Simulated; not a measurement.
# ZrTe, r2SCAN: a self-consistent calculation at fixed positions

Program: an electronic-structure code (development build), plane waves with its own PAW datasets. The cell is a known structure type with other elements put in, at an estimated volume, with no exact symmetry. It was generated, and needn't be a real material.

## Input

Lengths are in Å, energies in eV and positions fractional. Keys for the starting density, mixing and convergence are left out.

```yaml
crystal:
  lattice:
    - [-0.03876863, 2.8823255, 2.85447469]
    - [2.88651668, -0.04456109, 2.86026817]
    - [2.86026716, 2.86186845, -0.01831158]
  atoms:
    - { symbol: Zr, position: [0.463541, 0.542781, 0.499134] }
    - { symbol: Te, position: [0.01706, 0.983623, 0.012788] }
kpoints:
  mp_grid: { grid: [5, 5, 5], shift: [0.0, 0.5, 0.5] }
magnetization:
  spin_polarized: false
scf:
  occupations: { method: cold, width: 0.0655 }
  lower_state_search: "off"
hamiltonian:
  pseudopotentials: { kind: paw }
  xc: r2scan
basis:
  ecutwfc: 500
```

## Result

- Free energy: -11190.8476 eV per cell, -5595.4238 eV per atom (its zero depends on the PAW datasets)
- Energy extrapolated to zero smearing: -11190.8483 eV per cell
- Valence electrons: 28
- k-points at the start of the run: 63
- Spin: not polarised

Electrons near each atom are the smooth valence density's integral over a sphere (radii in Å: Zr 1.40, Te 1.40). The spheres may overlap, only waves up to 11 Å⁻¹ are summed, and the values aren't ionic charges.

| Atom | Electrons |
|---|---|
| Zr 1 | 10.11 |
| Te 2 | 14.45 |

Long-wave Fourier components of the smooth valence density, as the integral over the cell of the density times exp(-iG·r), in electrons:

| h k l | d, Å | Re | Im |
|---|---|---|---|
| 0 1 0 | 3.360 | 3.85 | 2.90 |
| 1 0 0 | 3.351 | 3.78 | -2.67 |
| 0 0 1 | 3.320 | 3.62 | -0.87 |
| 1 1 1 | 3.292 | 3.61 | -0.64 |
| 1 0 1 | 2.894 | 14.4 | -0.35 |
| 0 1 1 | 2.892 | 14.5 | -1.29 |
| 1 1 0 | 2.866 | 14.6 | -0.26 |
| 1 -1 0 | 2.069 | 9.09 | 0.29 |
| 0 1 -1 | 2.045 | 9.23 | 0.24 |
| 1 0 -1 | 2.041 | 9.36 | 0.56 |
| 1 2 1 | 2.031 | 9.23 | -0.86 |
| 2 1 1 | 2.028 | 9.17 | -0.54 |
| 1 1 2 | 2.023 | 9.20 | -1.09 |
| 1 -1 1 | 1.758 | 2.62 | -2.53 |

This state isn't known to be the ground state.
